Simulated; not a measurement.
# Pt3Pr, a composed functional: a self-consistent calculation at fixed positions

Program: an electronic-structure code (development build), plane waves with its own PAW datasets. The cell is a known structure type with other elements put in, at an estimated volume. It was generated, and needn't be a real material.

## Input

Lengths are in Å, energies in eV and positions fractional. Keys for the starting density, mixing and convergence are left out.

```yaml
crystal:
  lattice:
    - [4.298416, 0.0, 0.0]
    - [0.0, 4.298416, 0.0]
    - [0.0, 0.0, 4.298416]
  atoms:
    - { symbol: Pt, position: [0.0, 0.5, 0.5] }
    - { symbol: Pt, position: [0.5, 0.0, 0.5] }
    - { symbol: Pt, position: [0.5, 0.5, 0.0] }
    - { symbol: Pr, position: [0.0, 0.0, 0.0] }
kpoints:
  mp_grid: { grid: [3, 3, 3], shift: [0, 0, 0] }
magnetization:
  spin_polarized: false
scf:
  occupations: { method: fermi_dirac }
hamiltonian:
  pseudopotentials: { kind: paw }
  xc:
    exchange: pbe
    correlation: pbe
    exx: { coeff: 0.15, omega: 0.216 }
basis:
  ecutwfc: 420
```

## Result

The hybrid ran on the mesh above. Its free energy and density were then corrected to a 4×4×4 mesh, by adding the change that a PBE run showed between the two meshes.

- Free energy: -44511.2980 eV per cell, -11127.8245 eV per atom (its zero depends on the PAW datasets)
- Valence electrons: 67
- Spin: not polarised

Electrons near each atom are the smooth valence density's integral over a sphere (radii in Å: Pt 1.40, Pr 1.40). The spheres may overlap, only waves up to 11 Å⁻¹ are summed, and the values aren't ionic charges.

| Atom | Electrons |
|---|---|
| Pt 1 | 16.86 |
| Pt 2 | 16.86 |
| Pt 3 | 16.86 |
| Pr 4 | 10.44 |

Long-wave Fourier components of the smooth valence density, as its integral over the cell times exp(-iG·r), in electrons:

| h k l | d, Å | Re | Im |
|---|---|---|---|
| 0 0 1 | 4.298 | -5.72 | 0.00 |
| 0 1 0 | 4.298 | -5.72 | 0.00 |
| 1 0 0 | 4.298 | -5.73 | 0.00 |
| 0 1 1 | 3.039 | -5.37 | 0.00 |
| 0 1 -1 | 3.039 | -5.37 | 0.00 |
| 1 0 1 | 3.039 | -5.35 | 0.00 |
| 1 0 -1 | 3.039 | -5.35 | 0.00 |
| 1 1 0 | 3.039 | -5.35 | 0.00 |
| 1 -1 0 | 3.039 | -5.35 | 0.00 |
| 1 1 1 | 2.482 | 30.5 | 0.00 |
| 1 1 -1 | 2.482 | 30.5 | 0.00 |
| 1 -1 1 | 2.482 | 30.5 | 0.00 |
| 1 -1 -1 | 2.482 | 30.5 | 0.00 |
| 0 0 2 | 2.149 | 24.5 | 0.00 |

This state isn't known to be the ground state.
